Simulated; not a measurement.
# CaI2, a composed functional: a self-consistent calculation at fixed positions

Program: an electronic-structure code (development build), plane waves with its own PAW datasets. The cell matches entry 1010836 of the Crystallography Open Database, at 0.984 times its volume per atom.

## Input

Lengths are in Å, energies in eV and positions fractional. Keys for the starting density, mixing and convergence are left out.

```yaml
crystal:
  lattice:
    - [4.4564636, 0.0, 0.0]
    - [-2.2282318, 3.8594069, 0.0]
    - [0.0, 0.0, 6.92343452]
  atoms:
    - { symbol: Ca, position: [0.0, 0.0, 0.0] }
    - { symbol: I, position: [0.33333, 0.66667, 0.25] }
    - { symbol: I, position: [0.66667, 0.33333, 0.75] }
kpoints:
  mp_grid: { grid: [5, 5, 3], shift: [0.0, 0.0, 0.5] }
magnetization:
  spin_polarized: false
scf:
  occupations: { method: fermi_dirac }
  lower_state_search: "off"
hamiltonian:
  pseudopotentials: { kind: paw }
  xc:
    exchange: { pbe: { weight: 1.0, kappa: 0.751, mu: 0.2104 } }
    correlation: pbe
basis:
  ecutwfc: 420
```

## Result

- Free energy: -16825.6519 eV per cell, -5608.5506 eV per atom (its zero depends on the PAW datasets)
- Energy extrapolated to zero smearing: -16825.6519 eV per cell
- Valence electrons: 44
- k-points at the start of the run: 12
- Spin: not polarised

Electrons near each atom are the smooth valence density's integral over a sphere (radii in Å: Ca 1.40, I 1.40). The spheres may overlap, only waves up to 11 Å⁻¹ are summed, and the values aren't ionic charges.

| Atom | Electrons |
|---|---|
| Ca 1 | 8.40 |
| I 2 | 15.15 |
| I 3 | 15.15 |

Long-wave Fourier components of the smooth valence density, as its integral over the cell times exp(-iG·r), in electrons:

| h k l | d, Å | Re | Im |
|---|---|---|---|
| 0 0 1 | 6.923 | 8.55 | 0.00 |
| 0 1 0 | 3.859 | -5.55 | 0.00 |
| 1 0 0 | 3.859 | -5.55 | 0.00 |
| 1 -1 0 | 3.859 | -5.55 | 0.00 |
| 0 0 2 | 3.462 | -16.4 | 0.00 |
| 0 1 1 | 3.371 | 25.3 | 0.00 |
| 0 1 -1 | 3.371 | -13.2 | 0.00 |
| 1 0 1 | 3.371 | -13.2 | 0.00 |
| 1 0 -1 | 3.371 | 25.3 | 0.00 |
| 1 -1 1 | 3.371 | 25.3 | 0.00 |
| 1 -1 -1 | 3.371 | -13.2 | 0.00 |
| 0 1 2 | 2.577 | 13.8 | 0.00 |
| 0 1 -2 | 2.577 | 13.5 | 0.00 |
| 1 0 2 | 2.577 | 13.5 | 0.00 |

This state isn't known to be the ground state.
